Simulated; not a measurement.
# Ba2CaMoO6, PBE: a self-consistent calculation at fixed positions

Program: an electronic-structure code (development build), plane waves with its own PAW datasets. The cell is strained, with displaced atoms. It was generated, and needn't be a real material.

## Input

Lengths are in Å, energies in eV and positions fractional. Keys for the starting density, mixing and convergence are left out.

```yaml
crystal:
  lattice:
    - [-0.071994, 4.293152, 4.289151]
    - [4.063521, 0.005734, 4.211423]
    - [4.157311, 4.309214, -0.088056]
  atoms:
    - { symbol: Ba, position: [0.240053, 0.239193, 0.251252] }
    - { symbol: Ba, position: [0.75643, 0.754182, 0.746704] }
    - { symbol: Ca, position: [0.99262, 0.994471, 0.006311] }
    - { symbol: Mo, position: [0.508306, 0.50938, 0.481346] }
    - { symbol: O, position: [0.726601, 0.285143, 0.296769] }
    - { symbol: O, position: [0.270653, 0.733627, 0.267126] }
    - { symbol: O, position: [0.285646, 0.721727, 0.72153] }
    - { symbol: O, position: [0.739054, 0.270906, 0.710742] }
    - { symbol: O, position: [0.26106, 0.278337, 0.73954] }
    - { symbol: O, position: [0.701699, 0.741521, 0.274103] }
kpoints:
  mp_grid: { grid: [4, 4, 4], shift: [0.5, 0.0, 0.5] }
magnetization:
  spin_polarized: false
scf:
  occupations: { method: fermi_dirac }
  lower_state_search: "off"
hamiltonian:
  pseudopotentials: { kind: paw }
  xc: pbe
basis:
  ecutwfc: 420
```

## Result

- Free energy: -22087.6004 eV per cell, -2208.7600 eV per atom (its zero depends on the PAW datasets)
- Energy extrapolated to zero smearing: -22087.6004 eV per cell
- Valence electrons: 80
- k-points at the start of the run: 32
- Spin: not polarised

Electrons near each atom are the smooth valence density's integral over a sphere (radii in Å: Ba 1.40, Ca 1.40, Mo 1.40, O 0.95). The spheres may overlap, only waves up to 11 Å⁻¹ are summed, and the values aren't ionic charges.

| Atom | Electrons |
|---|---|
| Ba 1 | 7.35 |
| Ba 2 | 7.34 |
| Ca 3 | 8.66 |
| Mo 4 | 14.30 |
| O 5 | 5.87 |
| O 6 | 5.70 |
| O 7 | 5.72 |
| O 8 | 5.68 |
| O 9 | 5.64 |
| O 10 | 5.77 |

Long-wave Fourier components of the smooth valence density, as its integral over the cell times exp(-iG·r), in electrons:

| h k l | d, Å | Re | Im |
|---|---|---|---|
| 0 0 1 | 4.978 | -8.82 | -1.29 |
| 1 0 0 | 4.953 | -7.45 | 0.63 |
| 1 1 1 | 4.840 | -10.5 | 0.49 |
| 0 1 0 | 4.831 | -7.01 | 1.01 |
| 1 0 1 | 4.298 | 16.7 | -0.14 |
| 1 1 0 | 4.292 | 17.0 | -2.57 |
| 0 1 1 | 4.144 | 17.5 | 0.45 |
| 1 0 -1 | 3.041 | 12.3 | -3.24 |
| 0 1 -1 | 3.041 | 11.6 | 0.44 |
| 2 1 1 | 3.034 | 11.8 | -1.99 |
| 1 1 2 | 2.991 | 12.4 | 1.55 |
| 1 -1 0 | 2.976 | 11.5 | 1.96 |
| 1 2 1 | 2.924 | 11.7 | 2.07 |
| 1 1 -1 | 2.612 | -0.83 | 2.63 |

This state isn't known to be the ground state.
